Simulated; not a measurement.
# Cr4O6K4, PBEsol: a self-consistent calculation at fixed positions

Program: an electronic-structure code (development build), plane waves with its own PAW datasets. The cell is a known structure type with other elements put in, at an estimated volume. It was generated, and needn't be a real material.

## Input

Lengths are in Å, energies in eV and positions fractional. Keys for the starting density, mixing and convergence are left out.

```yaml
crystal:
  lattice:
    - [6.13382195, 0.0, 0.0]
    - [0.0, 6.42631802, 0.0]
    - [-2.75970388, 0.0, 5.65823834]
  atoms:
    - { symbol: Cr, position: [0.33, 0.1243, 0.0676], spin: 3.0 }
    - { symbol: Cr, position: [0.67, 0.6243, 0.4324], spin: 3.0 }
    - { symbol: Cr, position: [0.67, 0.8757, 0.9324], spin: 3.0 }
    - { symbol: Cr, position: [0.33, 0.3757, 0.5676], spin: 3.0 }
    - { symbol: O, position: [0.3984, 0.3856, 0.2673] }
    - { symbol: O, position: [0.6016, 0.8856, 0.2327] }
    - { symbol: O, position: [0.6016, 0.6144, 0.7327] }
    - { symbol: O, position: [0.3984, 0.1144, 0.7673] }
    - { symbol: K, position: [0.1809, 0.8502, 0.4224] }
    - { symbol: K, position: [0.8191, 0.3502, 0.0776] }
    - { symbol: K, position: [0.8191, 0.1498, 0.5776] }
    - { symbol: K, position: [0.1809, 0.6498, 0.9224] }
    - { symbol: O, position: [0.0, 0.0, 0.0] }
    - { symbol: O, position: [0.0, 0.5, 0.5] }
kpoints:
  mp_grid: { grid: [3, 3, 3], shift: [0.5, 0.5, 0.0] }
magnetization:
  spin_polarized: true
scf:
  occupations: { method: cold, width: 0.2386 }
hamiltonian:
  pseudopotentials: { kind: paw }
  xc: pbesol
basis:
  ecutwfc: 420
```

## Result

- Free energy: -22826.0905 eV per cell, -1630.4350 eV per atom (its zero depends on the PAW datasets)
- Energy extrapolated to zero smearing: -22826.0951 eV per cell
- Valence electrons: 128
- k-points at the start of the run: 10
- Spin: collinear
- Total spin moment of the cell: about 16.0 μB

Electrons near each atom are the smooth valence density's integral over a sphere (radii in Å: Cr 1.40, O 0.95, K 1.40). The spheres may overlap, only waves up to 11 Å⁻¹ are summed, and the values aren't ionic charges. The spin moments are the program's own, from other spheres that don't overlap.

| Atom | Electrons | Spin moment, μB |
|---|---|---|
| Cr 1 | 13.34 | 2.96 |
| Cr 2 | 13.34 | 2.96 |
| Cr 3 | 13.34 | 2.96 |
| Cr 4 | 13.34 | 2.96 |
| O 5 | 5.60 | -0.01 |
| O 6 | 5.60 | -0.01 |
| O 7 | 5.60 | -0.01 |
| O 8 | 5.60 | -0.01 |
| K 9 | 7.94 | 0.03 |
| K 10 | 7.94 | 0.03 |
| K 11 | 7.94 | 0.03 |
| K 12 | 7.94 | 0.03 |
| O 13 | 5.62 | 0.01 |
| O 14 | 5.62 | 0.01 |

Long-wave Fourier components of the smooth valence density, as its integral over the cell times exp(-iG·r), in electrons:

| h k l | d, Å | Re | Im |
|---|---|---|---|
| 1 0 0 | 5.513 | -17.8 | 0.00 |
| 0 1 1 | 4.247 | 27.8 | 0.00 |
| 0 1 -1 | 4.247 | 27.8 | 0.00 |
| 1 1 0 | 4.184 | -16.8 | 0.00 |
| 1 -1 0 | 4.184 | 16.8 | 0.00 |
| 1 1 -1 | 4.074 | -1.68 | 0.00 |
| 1 -1 -1 | 4.074 | -1.68 | 0.00 |
| 0 2 0 | 3.213 | 5.73 | 0.00 |
| 1 0 -2 | 3.137 | 23.9 | 0.00 |
| 1 1 1 | 2.930 | -14.5 | 0.00 |
| 1 -1 1 | 2.930 | -14.5 | 0.00 |
| 0 0 2 | 2.829 | 26.3 | 0.00 |
| 1 1 -2 | 2.819 | -1.98 | 0.00 |
| 1 -1 -2 | 2.819 | 1.98 | 0.00 |

This state isn't known to be the ground state.
